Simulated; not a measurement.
# YN4H12, a composed functional: a self-consistent calculation at fixed positions

Program: an electronic-structure code (development build), plane waves with its own PAW datasets. The system is an isolated atom, molecule or cluster in a periodic box.

## Input

Lengths are in Å, energies in eV and positions fractional. Keys for the starting density, mixing and convergence are left out.

```yaml
crystal:
  lattice:
    - [14.187558, 0.0, 0.0]
    - [0.0, 13.984243, 0.0]
    - [0.0, 0.0, 13.615851]
  atoms:
    - { symbol: "Y", position: [0.509425026, 0.514304803, 0.507292622] }
    - { symbol: "N", position: [0.490020681, 0.352049328, 0.416239413] }
    - { symbol: H, position: [0.502670476, 0.353810106, 0.34847331] }
    - { symbol: H, position: [0.531924701, 0.298263195, 0.448381179] }
    - { symbol: H, position: [0.42290646, 0.320875473, 0.426073363] }
    - { symbol: "N", position: [0.643436908, 0.501064538, 0.639139539] }
    - { symbol: H, position: [0.706011066, 0.479611034, 0.610659504] }
    - { symbol: H, position: [0.651030643, 0.563628907, 0.674873436] }
    - { symbol: H, position: [0.621973127, 0.453143992, 0.693666951] }
    - { symbol: "N", position: [0.348289219, 0.564481683, 0.589420849] }
    - { symbol: H, position: [0.293988934, 0.571079197, 0.536944821] }
    - { symbol: H, position: [0.327225545, 0.516142194, 0.640688973] }
    - { symbol: H, position: [0.352104215, 0.629131265, 0.619770035] }
    - { symbol: "N", position: [0.557644028, 0.645411583, 0.373220227] }
    - { symbol: H, position: [0.560724294, 0.617886663, 0.306333049] }
    - { symbol: H, position: [0.509118172, 0.701736805, 0.369626634] }
    - { symbol: H, position: [0.622758643, 0.674036557, 0.389901112] }
kpoints:
  mp_grid: { grid: [1, 1, 1], shift: [0.0, 0.0, 0.0] }
magnetization:
  spin_polarized: false
scf:
  occupations: { method: fermi_dirac, width: 0.0971 }
  lower_state_search: "off"
hamiltonian:
  pseudopotentials: { kind: paw }
  xc: { exchange: r2scan, correlation: pbesol }
basis:
  ecutwfc: 500
```

## Result

- Free energy: -5604.8742 eV per cell, -329.6985 eV per atom (its zero depends on the PAW datasets)
- Energy extrapolated to zero smearing: -5604.7255 eV per cell
- Valence electrons: 43
- k-points at the start of the run: 1
- Spin: not polarised

Electrons near each atom are the smooth valence density's integral over a sphere (radii in Å: Y 1.40, N 1.02, H 0.66). The spheres may overlap, only waves up to 11 Å⁻¹ are summed, and the values aren't ionic charges.

| Atom | Electrons |
|---|---|
| Y 1 | 8.68 |
| N 2 | 5.51 |
| H 3 | 1.12 |
| H 4 | 0.90 |
| H 5 | 0.89 |
| N 6 | 5.48 |
| H 7 | 0.96 |
| H 8 | 0.98 |
| H 9 | 0.91 |
| N 10 | 5.48 |
| H 11 | 0.89 |
| H 12 | 0.96 |
| H 13 | 1.00 |
| N 14 | 5.48 |
| H 15 | 1.02 |
| H 16 | 0.91 |
| H 17 | 0.93 |

Long-wave Fourier components of the smooth valence density, as its integral over the cell times exp(-iG·r), in electrons:

| h k l | d, Å | Re | Im |
|---|---|---|---|
| 1 0 0 | 14.188 | -34.0 | 2.56 |
| 0 1 0 | 13.984 | -33.8 | 3.89 |
| 0 0 1 | 13.616 | -33.2 | 1.18 |
| 1 1 0 | 9.960 | 25.9 | -4.13 |
| 1 -1 0 | 9.960 | 26.2 | -0.11 |
| 1 0 1 | 9.824 | 27.2 | 2.09 |
| 1 0 -1 | 9.824 | 26.4 | -2.97 |
| 0 1 1 | 9.755 | 25.9 | -6.77 |
| 0 1 -1 | 9.755 | 26.7 | 2.31 |
| 1 1 1 | 8.039 | -20.5 | 4.90 |
| 1 1 -1 | 8.039 | -21.4 | -2.73 |
| 1 -1 1 | 8.039 | -20.0 | -2.61 |
| 1 -1 -1 | 8.039 | -21.1 | 1.65 |
| 2 0 0 | 7.094 | 16.0 | -5.04 |

This state isn't known to be the ground state.
